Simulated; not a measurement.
# PtCdN6C6, r2SCAN: a self-consistent calculation at fixed positions

Program: an electronic-structure code (development build), plane waves with its own PAW datasets. The cell is strained, with displaced atoms. It was generated, and needn't be a real material.

## Input

Lengths are in Å, energies in eV and positions fractional. Keys for the starting density, mixing and convergence are left out.

```yaml
crystal:
  lattice:
    - [0.03881866, 5.37512977, 5.42810301]
    - [5.39852488, -0.00685255, 5.47377422]
    - [5.37549808, 5.39777418, 0.01617425]
  atoms:
    - { symbol: Pt, position: [0.00152563, 0.98065017, 0.009547] }
    - { symbol: Cd, position: [0.50175145, 0.50917407, 0.50224777] }
    - { symbol: "N", position: [0.70569224, 0.72271243, 0.29123501] }
    - { symbol: "N", position: [0.28514647, 0.28169389, 0.72345578] }
    - { symbol: "N", position: [0.2764769, 0.71700811, 0.72526027] }
    - { symbol: "N", position: [0.69758658, 0.29869099, 0.29528356] }
    - { symbol: "N", position: [0.71198685, 0.29140768, 0.71464605] }
    - { symbol: "N", position: [0.28347603, 0.70931122, 0.28903374] }
    - { symbol: C, position: [0.82847446, 0.8046998, 0.17330561] }
    - { symbol: C, position: [0.18907462, 0.19098722, 0.80499823] }
    - { symbol: C, position: [0.19207896, 0.81544092, 0.81214226] }
    - { symbol: C, position: [0.80859023, 0.19446915, 0.1840017] }
    - { symbol: C, position: [0.80747446, 0.18604446, 0.82026598] }
    - { symbol: C, position: [0.19016535, 0.79796921, 0.18802028] }
kpoints:
  mp_grid: { grid: [3, 3, 3], shift: [0.5, 0.5, 0.5] }
magnetization:
  spin_polarized: false
scf:
  occupations: { method: fermi_dirac }
  lower_state_search: "off"
hamiltonian:
  pseudopotentials: { kind: paw }
  xc: r2scan
total_charge: 1
basis:
  ecutwfc: 500
```

## Result

- Free energy: -24612.0639 eV per cell, -1758.0046 eV per atom (its zero depends on the PAW datasets)
- Energy extrapolated to zero smearing: -24611.9608 eV per cell
- Valence electrons: 91
- k-points at the start of the run: 14
- Spin: not polarised

Electrons near each atom are the smooth valence density's integral over a sphere (radii in Å: Pt 1.40, Cd 1.40, N 1.02, C 1.06). The spheres may overlap, only waves up to 11 Å⁻¹ are summed, and the values aren't ionic charges.

| Atom | Electrons |
|---|---|
| Pt 1 | 17.75 |
| Cd 2 | 18.59 |
| N 3 | 5.36 |
| N 4 | 5.65 |
| N 5 | 5.74 |
| N 6 | 5.28 |
| N 7 | 5.49 |
| N 8 | 5.58 |
| C 9 | 4.86 |
| C 10 | 5.15 |
| C 11 | 5.40 |
| C 12 | 4.57 |
| C 13 | 4.91 |
| C 14 | 5.14 |

Long-wave Fourier components of the smooth valence density, as its integral over the cell times exp(-iG·r), in electrons:

| h k l | d, Å | Re | Im |
|---|---|---|---|
| 0 1 0 | 6.264 | -1.29 | 3.11 |
| 1 1 1 | 6.254 | 0.14 | 2.48 |
| 0 0 1 | 6.229 | -0.08 | -0.20 |
| 1 0 0 | 6.194 | -0.92 | -0.48 |
| 1 1 0 | 5.442 | 50.2 | 1.14 |
| 1 0 1 | 5.390 | 50.2 | -1.28 |
| 0 1 1 | 5.367 | 50.2 | 0.69 |
| 1 2 1 | 3.844 | 19.1 | 1.47 |
| 0 1 -1 | 3.840 | 19.2 | 1.18 |
| 2 1 1 | 3.819 | 19.6 | -0.74 |
| 1 1 2 | 3.809 | 19.7 | -0.90 |
| 1 0 -1 | 3.800 | 19.9 | -0.02 |
| 1 -1 0 | 3.797 | 19.3 | -1.95 |
| 1 2 0 | 3.289 | -3.53 | 4.89 |

This state isn't known to be the ground state.
